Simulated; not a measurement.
# Cl4Tl2Ag2S2, PBE: a self-consistent calculation at fixed positions

Program: an electronic-structure code (development build), plane waves with its own PAW datasets. The cell is a known structure type with other elements put in, then strained and with its atoms displaced. It was generated, and needn't be a real material.

## Input

Lengths are in Å, energies in eV and positions fractional. Keys for the starting density, mixing and convergence are left out.

```yaml
crystal:
  lattice:
    - [3.918288, 0.046634, -0.007076]
    - [1.878629, -6.937759, -0.067648]
    - [0.015724, -0.082513, -8.878447]
  atoms:
    - { symbol: Cl, position: [0.342407, 0.313607, 0.430102] }
    - { symbol: Cl, position: [0.646025, 0.710786, 0.949826] }
    - { symbol: Cl, position: [0.660412, 0.675068, 0.564768] }
    - { symbol: Cl, position: [0.303039, 0.319313, 0.065551] }
    - { symbol: Tl, position: [0.297419, 0.425139, 0.744455] }
    - { symbol: Tl, position: [0.742675, 0.586743, 0.247503] }
    - { symbol: Ag, position: [0.006822, 0.002366, 0.503548] }
    - { symbol: Ag, position: [0.019611, 0.993144, 0.998841] }
    - { symbol: S, position: [0.896893, 0.173889, 0.753119] }
    - { symbol: S, position: [0.105498, 0.843161, 0.25753] }
kpoints:
  mp_grid: { grid: [5, 3, 2], shift: [0.0, 0.5, 0.5] }
magnetization:
  spin_polarized: false
scf:
  occupations: { method: cold, width: 0.0999 }
  lower_state_search: "off"
hamiltonian:
  pseudopotentials: { kind: paw }
  xc: pbe
basis:
  ecutwfc: 420
```

## Result

- Free energy: -44194.4038 eV per cell, -4419.4404 eV per atom (its zero depends on the PAW datasets)
- Energy extrapolated to zero smearing: -44194.4061 eV per cell
- Valence electrons: 104
- k-points at the start of the run: 15
- Spin: not polarised

Electrons near each atom are the smooth valence density's integral over a sphere (radii in Å: Cl 1.28, Tl 1.40, Ag 1.40, S 1.32). The spheres may overlap, only waves up to 11 Å⁻¹ are summed, and the values aren't ionic charges.

| Atom | Electrons |
|---|---|
| Cl 1 | 6.13 |
| Cl 2 | 6.15 |
| Cl 3 | 6.13 |
| Cl 4 | 6.13 |
| Tl 5 | 11.11 |
| Tl 6 | 11.09 |
| Ag 7 | 17.89 |
| Ag 8 | 17.90 |
| S 9 | 5.25 |
| S 10 | 5.26 |

Long-wave Fourier components of the smooth valence density, as its integral over the cell times exp(-iG·r), in electrons:

| h k l | d, Å | Re | Im |
|---|---|---|---|
| 0 0 1 | 8.877 | -0.09 | -0.26 |
| 0 1 0 | 6.959 | 11.0 | 1.11 |
| 0 1 1 | 5.527 | 11.0 | 1.69 |
| 0 1 -1 | 5.428 | -9.03 | 1.42 |
| 0 0 2 | 4.439 | 18.7 | -1.38 |
| 1 0 0 | 3.794 | 22.4 | -2.74 |
| 0 1 2 | 3.774 | 35.4 | 2.37 |
| 1 1 0 | 3.748 | 18.9 | -1.99 |
| 0 1 -2 | 3.711 | 34.6 | -0.53 |
| 1 0 -1 | 3.491 | -5.54 | 0.52 |
| 1 0 1 | 3.487 | 6.28 | -2.79 |
| 0 2 0 | 3.479 | 20.8 | 1.36 |
| 1 1 1 | 3.464 | -8.34 | 2.15 |
| 1 1 -1 | 3.442 | 5.76 | -4.24 |

This state isn't known to be the ground state.
